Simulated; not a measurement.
# NLi2H, r2SCAN: a self-consistent calculation at fixed positions

Program: an electronic-structure code (development build), plane waves with its own PAW datasets. The cell is a known structure type with other elements put in, at an estimated volume. It was generated, and needn't be a real material.

## Input

Lengths are in Å, energies in eV and positions fractional. Keys for the starting density, mixing and convergence are left out.

```yaml
crystal:
  lattice:
    - [3.04614, 0.0, 0.0]
    - [-1.52307, 2.638036, 0.0]
    - [0.0, -1.758688, 5.168451]
  atoms:
    - { symbol: "N", position: [0.5, 0.0, 0.5] }
    - { symbol: Li, position: [0.24004, 0.48008, 0.72012] }
    - { symbol: Li, position: [0.75996, 0.51992, 0.27988] }
    - { symbol: H, position: [0.0, 0.0, 0.0] }
kpoints:
  mp_grid: { grid: [7, 7, 4], shift: [0.0, 0.5, 0.0] }
magnetization:
  spin_polarized: false
scf:
  occupations: { method: fermi_dirac }
  lower_state_search: "off"
hamiltonian:
  pseudopotentials: { kind: paw }
  xc: r2scan
basis:
  ecutwfc: 500
```

## Result

- Free energy: -809.2770 eV per cell, -202.3193 eV per atom (its zero depends on the PAW datasets)
- Energy extrapolated to zero smearing: -809.2178 eV per cell
- Valence electrons: 12
- k-points at the start of the run: 60
- Spin: not polarised

Electrons near each atom are the smooth valence density's integral over a sphere (radii in Å: N 1.02, Li 1.40, H 0.66). The spheres may overlap, only waves up to 11 Å⁻¹ are summed, and the values aren't ionic charges.

| Atom | Electrons |
|---|---|
| N 1 | 4.46 |
| Li 2 | 3.04 |
| Li 3 | 3.04 |
| H 4 | 0.56 |

Long-wave Fourier components of the smooth valence density, as the integral over the cell of the density times exp(-iG·r), in electrons:

| h k l | d, Å | Re | Im |
|---|---|---|---|
| 0 0 1 | 5.168 | -4.46 | 0.00 |
| 0 1 -1 | 2.601 | -2.09 | 0.00 |
| 1 0 0 | 2.601 | -2.09 | 0.00 |
| 1 -1 0 | 2.601 | -2.09 | 0.00 |
| 0 0 2 | 2.584 | 0.24 | 0.00 |
| 0 1 0 | 2.497 | 0.02 | 0.00 |
| 1 0 -1 | 2.497 | 0.03 | 0.00 |
| 1 -1 1 | 2.497 | 0.03 | 0.00 |
| 0 1 -2 | 2.181 | 5.77 | 0.00 |
| 1 0 1 | 2.181 | 5.78 | 0.00 |
| 1 -1 -1 | 2.181 | 5.78 | 0.00 |
| 0 1 1 | 2.009 | -0.57 | 0.00 |
| 1 0 -2 | 2.009 | -0.58 | 0.00 |
| 1 -1 2 | 2.009 | -0.58 | 0.00 |

This state isn't known to be the ground state.
